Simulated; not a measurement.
# Pd, r2SCAN: a self-consistent calculation at fixed positions

Program: an electronic-structure code (development build), plane waves with its own PAW datasets. The cell is a known structure type with other elements put in, at an estimated volume. It was generated, and needn't be a real material.

## Input

Lengths are in Å, energies in eV and positions fractional. Keys for the starting density, mixing and convergence are left out.

```yaml
crystal:
  lattice:
    - [0.0, 1.878221, 1.878221]
    - [1.878221, 0.0, 1.878221]
    - [1.878221, 1.878221, 0.0]
  atoms:
    - { symbol: Pd, position: [0.0, 0.0, 0.0] }
kpoints:
  mp_grid: { grid: [8, 8, 8], shift: [0.0, 0.0, 0.0] }
magnetization:
  spin_polarized: false
scf:
  occupations: { method: fermi_dirac }
  lower_state_search: "off"
hamiltonian:
  pseudopotentials: { kind: paw }
  xc: r2scan
basis:
  ecutwfc: 500
```

## Result

- Free energy: -6985.6007 eV per cell, -6985.6007 eV per atom (its zero depends on the PAW datasets)
- Energy extrapolated to zero smearing: -6985.5750 eV per cell
- Valence electrons: 18
- k-points at the start of the run: 29
- Spin: not polarised

Electrons near each atom are the smooth valence density's integral over a sphere (radii in Å: Pd 1.40). The spheres may overlap, only waves up to 11 Å⁻¹ are summed, and the values aren't ionic charges.

| Atom | Electrons |
|---|---|
| Pd 1 | 17.64 |

Long-wave Fourier components of the smooth valence density, as its integral over the cell times exp(-iG·r), in electrons:

| h k l | d, Å | Re | Im |
|---|---|---|---|
| 0 1 0 | 2.169 | 8.31 | 0.00 |
| 1 0 0 | 2.169 | 8.31 | 0.00 |
| 0 0 1 | 2.169 | 8.31 | 0.00 |
| 1 1 1 | 2.169 | 8.31 | 0.00 |
| 0 1 1 | 1.878 | 6.71 | 0.00 |
| 1 0 1 | 1.878 | 6.71 | 0.00 |
| 1 1 0 | 1.878 | 6.71 | 0.00 |
| 0 1 -1 | 1.328 | 2.97 | 0.00 |
| 1 0 -1 | 1.328 | 2.97 | 0.00 |
| 1 -1 0 | 1.328 | 2.97 | 0.00 |
| 1 1 2 | 1.328 | 2.97 | 0.00 |
| 1 2 1 | 1.328 | 2.97 | 0.00 |
| 2 1 1 | 1.328 | 2.97 | 0.00 |
| 1 -1 1 | 1.133 | 1.56 | 0.00 |

This state isn't known to be the ground state.
